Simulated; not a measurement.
# Cu2La2Se2O2, r2SCAN: a self-consistent calculation at fixed positions

Program: an electronic-structure code (development build), plane waves with its own PAW datasets. The cell is strained, with displaced atoms. It was generated, and needn't be a real material.

## Input

Lengths are in Å, energies in eV and positions fractional. Keys for the starting density, mixing and convergence are left out.

```yaml
crystal:
  lattice:
    - [3.915448, 0.032413, 0.058027]
    - [0.032413, 4.059426, 0.021599]
    - [0.125518, 0.046721, 9.18479]
  atoms:
    - { symbol: Cu, position: [0.269456, 0.694288, 0.504672] }
    - { symbol: Cu, position: [0.776195, 0.229392, 0.496741] }
    - { symbol: La, position: [0.27593, 0.175732, 0.135958] }
    - { symbol: La, position: [0.728922, 0.774117, 0.855645] }
    - { symbol: Se, position: [0.29643, 0.279788, 0.649665] }
    - { symbol: Se, position: [0.750023, 0.719584, 0.312937] }
    - { symbol: O, position: [0.209411, 0.783282, 0.971753] }
    - { symbol: O, position: [0.748352, 0.316162, 0.9991] }
kpoints:
  mp_grid: { grid: [5, 5, 2], shift: [0.5, 0.5, 0.0] }
magnetization:
  spin_polarized: true
scf:
  occupations: { method: fermi_dirac }
hamiltonian:
  pseudopotentials: { kind: paw }
  xc: r2scan
basis:
  ecutwfc: 500
```

## Result

- Free energy: -37896.3993 eV per cell, -4737.0499 eV per atom (its zero depends on the PAW datasets)
- Energy extrapolated to zero smearing: -37896.3993 eV per cell
- Valence electrons: 104
- k-points at the start of the run: 26
- Spin: collinear, with every site's spin moment under 0.01 μB

Electrons near each atom are the smooth valence density's integral over a sphere (radii in Å: Cu 1.40, La 1.40, Se 1.40, O 0.95). The spheres may overlap, only waves up to 11 Å⁻¹ are summed, and the values aren't ionic charges.

| Atom | Electrons |
|---|---|
| Cu 1 | 18.70 |
| Cu 2 | 18.56 |
| La 3 | 8.28 |
| La 4 | 8.38 |
| Se 5 | 15.40 |
| Se 6 | 15.18 |
| O 7 | 5.80 |
| O 8 | 5.74 |

Long-wave Fourier components of the smooth valence density, as its integral over the cell times exp(-iG·r), in electrons:

| h k l | d, Å | Re | Im |
|---|---|---|---|
| 0 0 1 | 9.182 | -27.7 | -0.19 |
| 0 0 2 | 4.591 | 28.0 | -1.70 |
| 0 1 0 | 4.059 | -5.73 | 0.06 |
| 1 0 0 | 3.914 | -3.41 | 0.68 |
| 0 1 1 | 3.726 | 18.2 | 2.75 |
| 0 1 -1 | 3.699 | -4.70 | 4.57 |
| 1 0 1 | 3.638 | 15.9 | -0.32 |
| 1 0 -1 | 3.564 | -12.6 | 4.92 |
| 0 0 3 | 3.061 | -7.23 | 10.0 |
| 0 1 2 | 3.056 | -28.3 | -5.70 |
| 0 1 -2 | 3.026 | 23.2 | -5.53 |
| 1 0 2 | 3.021 | -22.8 | -0.85 |
| 1 0 -2 | 2.938 | 27.7 | -8.14 |
| 1 1 0 | 2.840 | 9.77 | 3.04 |

This state isn't known to be the ground state.
